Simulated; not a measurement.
# OsC2, ωPBEh: a self-consistent calculation at fixed positions

Program: an electronic-structure code (development build), plane waves with its own PAW datasets. The cell is a known structure type with other elements put in, then strained and with its atoms displaced. It was generated, and needn't be a real material.

## Input

Lengths are in Å, energies in eV and positions fractional. Keys for the starting density, mixing and convergence are left out.

```yaml
crystal:
  lattice:
    - [0.787453, -1.203471, -2.381603]
    - [-0.057411, 1.465421, -2.404345]
    - [3.875487, 1.158086, 2.467393]
  atoms:
    - { symbol: Os, position: [0.991366, 0.966364, 0.95263] }
    - { symbol: C, position: [0.252259, 0.238381, 0.743563] }
    - { symbol: C, position: [0.755198, 0.777134, 0.263485] }
kpoints:
  mp_grid: { grid: [5, 5, 3], shift: [0, 0, 0] }
magnetization:
  spin_polarized: false
scf:
  occupations: { method: fermi_dirac }
hamiltonian:
  pseudopotentials: { kind: paw }
  xc: wpbeh
basis:
  ecutwfc: 420
```

## Result

The hybrid ran on the mesh above. Its free energy and density were then corrected to a 7×7×4 mesh, by adding the change that a PBE run showed between the two meshes.

- Free energy: -11869.1291 eV per cell, -3956.3764 eV per atom (its zero depends on the PAW datasets)
- Valence electrons: 24
- k-points at the start of the run: 38
- Spin: not polarised

Electrons near each atom are the smooth valence density's integral over a sphere (radii in Å: Os 1.40, C 1.06). The spheres may overlap, only waves up to 11 Å⁻¹ are summed, and the values aren't ionic charges.

| Atom | Electrons |
|---|---|
| Os 1 | 16.30 |
| C 2 | 4.43 |
| C 3 | 3.65 |

Long-wave Fourier components of the smooth valence density, as its integral over the cell times exp(-iG·r), in electrons:

| h k l | d, Å | Re | Im |
|---|---|---|---|
| 0 0 1 | 4.387 | 11.0 | 3.54 |
| 1 1 -1 | 2.399 | 6.64 | -0.12 |
| 0 1 0 | 2.384 | 7.03 | 1.37 |
| 1 0 0 | 2.367 | 6.74 | 0.29 |
| 0 1 -1 | 2.310 | 3.31 | -0.49 |
| 1 0 -1 | 2.268 | 3.07 | -1.56 |
| 1 1 0 | 2.245 | 3.01 | 1.90 |
| 0 0 2 | 2.193 | 2.04 | 3.57 |
| 1 1 -2 | 1.988 | 7.07 | -1.63 |
| 1 0 1 | 1.937 | 6.63 | 1.48 |
| 0 1 1 | 1.930 | 6.26 | 2.09 |
| 0 1 -2 | 1.817 | 3.79 | -1.45 |
| 1 0 -2 | 1.784 | 3.54 | -1.96 |
| 1 1 1 | 1.748 | 3.41 | 1.92 |

This state isn't known to be the ground state.
